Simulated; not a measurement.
# CdCrF6, r2SCAN with spin-orbit coupling: a self-consistent calculation at fixed positions

Program: an electronic-structure code (development build), plane waves with its own PAW datasets. The cell matches entry 1525283 of the Crystallography Open Database, at 1.033 times its volume per atom.

## Input

Lengths are in Å, energies in eV and positions fractional. Keys for the starting density, mixing and convergence are left out.

```yaml
crystal:
  lattice:
    - [2.59823, 4.500266, 0.0]
    - [-2.59823, 4.500266, 0.0]
    - [0.0, -3.000178, 4.743206]
  atoms:
    - { symbol: Cd, position: [0.5, 0.5, 0.5] }
    - { symbol: Cr, position: [0.0, 0.0, 0.0], spin: 3, spin_axis: [0.25221, 0.48278, 0.83864] }
    - { symbol: F, position: [0.22, 0.63, 0.775] }
    - { symbol: F, position: [0.925, 0.22, 0.775] }
    - { symbol: F, position: [0.63, 0.925, 0.775] }
    - { symbol: F, position: [0.78, 0.37, 0.225] }
    - { symbol: F, position: [0.075, 0.78, 0.225] }
    - { symbol: F, position: [0.37, 0.075, 0.225] }
kpoints:
  mp_grid: { grid: [4, 4, 4], shift: [0.0, 0.0, 0.0] }
magnetization:
  noncollinear: true
  spin_orbit: true
scf:
  occupations: { method: fermi_dirac }
hamiltonian:
  pseudopotentials: { kind: paw_fr }
  xc: r2scan
basis:
  ecutwfc: 500
```

## Result

- Free energy: -16503.8106 eV per cell, -2062.9763 eV per atom (its zero depends on the PAW datasets)
- Energy extrapolated to zero smearing: -16503.8006 eV per cell
- Valence electrons: 76
- k-points at the start of the run: 36
- Spin: spinor wavefunctions
- Total spin moment of the cell: about (0.5, 1.0, 1.7) μB

Electrons near each atom are the smooth valence density's integral over a sphere (radii in Å: Cd 1.40, Cr 1.40, F 0.96). The spheres may overlap, only waves up to 11 Å⁻¹ are summed, and the values aren't ionic charges. The spin moments are the program's own, under a smooth weight round each atom that overlaps its neighbours', so an atom can show some of a neighbour's spin and they needn't add up to the total.

| Atom | Electrons | Spin moment (x, y, z), μB |
|---|---|---|
| Cd 1 | 18.48 | 0.00, 0.00, 0.00 |
| Cr 2 | 14.57 | 0.46, 0.88, 1.52 |
| F 3 | 6.72 | 0.03, 0.06, 0.10 |
| F 4 | 6.72 | 0.03, 0.06, 0.10 |
| F 5 | 6.72 | 0.03, 0.06, 0.10 |
| F 6 | 6.72 | 0.03, 0.06, 0.10 |
| F 7 | 6.72 | 0.03, 0.06, 0.10 |
| F 8 | 6.72 | 0.03, 0.06, 0.10 |

Long-wave Fourier components of the smooth valence density, as its integral over the cell times exp(-iG·r), in electrons:

| h k l | d, Å | Re | Im |
|---|---|---|---|
| 0 0 1 | 4.743 | 0.77 | 0.00 |
| 1 1 -1 | 4.291 | -0.21 | 0.00 |
| 0 1 0 | 4.291 | -0.21 | 0.00 |
| 1 0 0 | 4.291 | -0.21 | 0.00 |
| 0 1 -1 | 3.803 | 28.5 | 0.00 |
| 1 0 -1 | 3.803 | 28.5 | 0.00 |
| 1 1 0 | 3.803 | 28.5 | 0.00 |
| 1 1 -2 | 2.791 | 20.0 | 0.00 |
| 0 1 1 | 2.791 | 20.0 | 0.00 |
| 1 0 1 | 2.791 | 20.0 | 0.00 |
| 1 -1 0 | 2.598 | 6.31 | 0.00 |
| 1 2 -1 | 2.598 | 6.31 | 0.00 |
| 2 1 -1 | 2.598 | 6.31 | 0.00 |
| 0 1 -2 | 2.405 | -6.61 | 0.00 |

This state isn't known to be the ground state.
